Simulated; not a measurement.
# BaW8Pb2, r2SCAN: a self-consistent calculation at fixed positions

Program: an electronic-structure code (development build), plane waves with its own PAW datasets. The cell is disordered. It was generated, and needn't be a real material.

## Input

Lengths are in Å, energies in eV and positions fractional. Keys for the starting density, mixing and convergence are left out.

```yaml
crystal:
  lattice:
    - [5.500744, -0.734892, -0.339132]
    - [-0.151286, 7.354899, 1.017532]
    - [0.627504, -0.072319, 6.100628]
  atoms:
    - { symbol: Ba, position: [0.934103, 0.635794, 0.805755] }
    - { symbol: W, position: [0.457491, 0.778463, 0.932765] }
    - { symbol: W, position: [0.104622, 0.270066, 0.767525] }
    - { symbol: W, position: [0.943879, 0.46388, 0.36642] }
    - { symbol: W, position: [0.590938, 0.240591, 0.817261] }
    - { symbol: W, position: [0.831793, 0.814202, 0.22488] }
    - { symbol: W, position: [0.805158, 0.998455, 0.59078] }
    - { symbol: W, position: [0.122662, 0.161292, 0.222101] }
    - { symbol: W, position: [0.454433, 0.50703, 0.310642] }
    - { symbol: Pb, position: [0.311851, 0.981731, 0.574919] }
    - { symbol: Pb, position: [0.611137, 0.183902, 0.258177] }
kpoints:
  mp_grid: { grid: [4, 3, 3], shift: [0.5, 0.0, 0.0] }
magnetization:
  spin_polarized: false
scf:
  occupations: { method: fermi_dirac }
  lower_state_search: "off"
hamiltonian:
  pseudopotentials: { kind: paw }
  xc: r2scan
basis:
  ecutwfc: 500
```

## Result

- Free energy: -112963.5896 eV per cell, -10269.4172 eV per atom (its zero depends on the PAW datasets)
- Energy extrapolated to zero smearing: -112963.4125 eV per cell
- Valence electrons: 150
- k-points at the start of the run: 18
- Spin: not polarised

Electrons near each atom are the smooth valence density's integral over a sphere (radii in Å: Ba 1.40, W 1.40, Pb 1.40). The spheres may overlap, only waves up to 11 Å⁻¹ are summed, and the values aren't ionic charges.

| Atom | Electrons |
|---|---|
| Ba 1 | 7.62 |
| W 2 | 12.20 |
| W 3 | 12.28 |
| W 4 | 12.33 |
| W 5 | 12.28 |
| W 6 | 12.27 |
| W 7 | 12.56 |
| W 8 | 12.42 |
| W 9 | 12.17 |
| Pb 10 | 12.51 |
| Pb 11 | 12.61 |

Long-wave Fourier components of the smooth valence density, as its integral over the cell times exp(-iG·r), in electrons:

| h k l | d, Å | Re | Im |
|---|---|---|---|
| 0 1 0 | 7.268 | 12.7 | -17.5 |
| 0 0 1 | 6.075 | -9.92 | -8.70 |
| 1 0 0 | 5.478 | -0.70 | 9.25 |
| 0 1 1 | 4.994 | -5.18 | 17.1 |
| 1 -1 0 | 4.772 | 2.20 | 3.77 |
| 0 1 -1 | 4.387 | -6.07 | -4.02 |
| 1 0 1 | 4.202 | -2.15 | -2.36 |
| 1 1 0 | 4.063 | -9.53 | -1.52 |
| 1 0 -1 | 3.947 | -15.9 | 0.08 |
| 1 -1 -1 | 3.811 | 3.84 | 18.3 |
| 1 -1 1 | 3.697 | -0.28 | -10.3 |
| 0 2 0 | 3.634 | -8.04 | -3.26 |
| 1 1 1 | 3.581 | 5.97 | -5.70 |
| 0 2 1 | 3.316 | -39.4 | -12.0 |

This state isn't known to be the ground state.
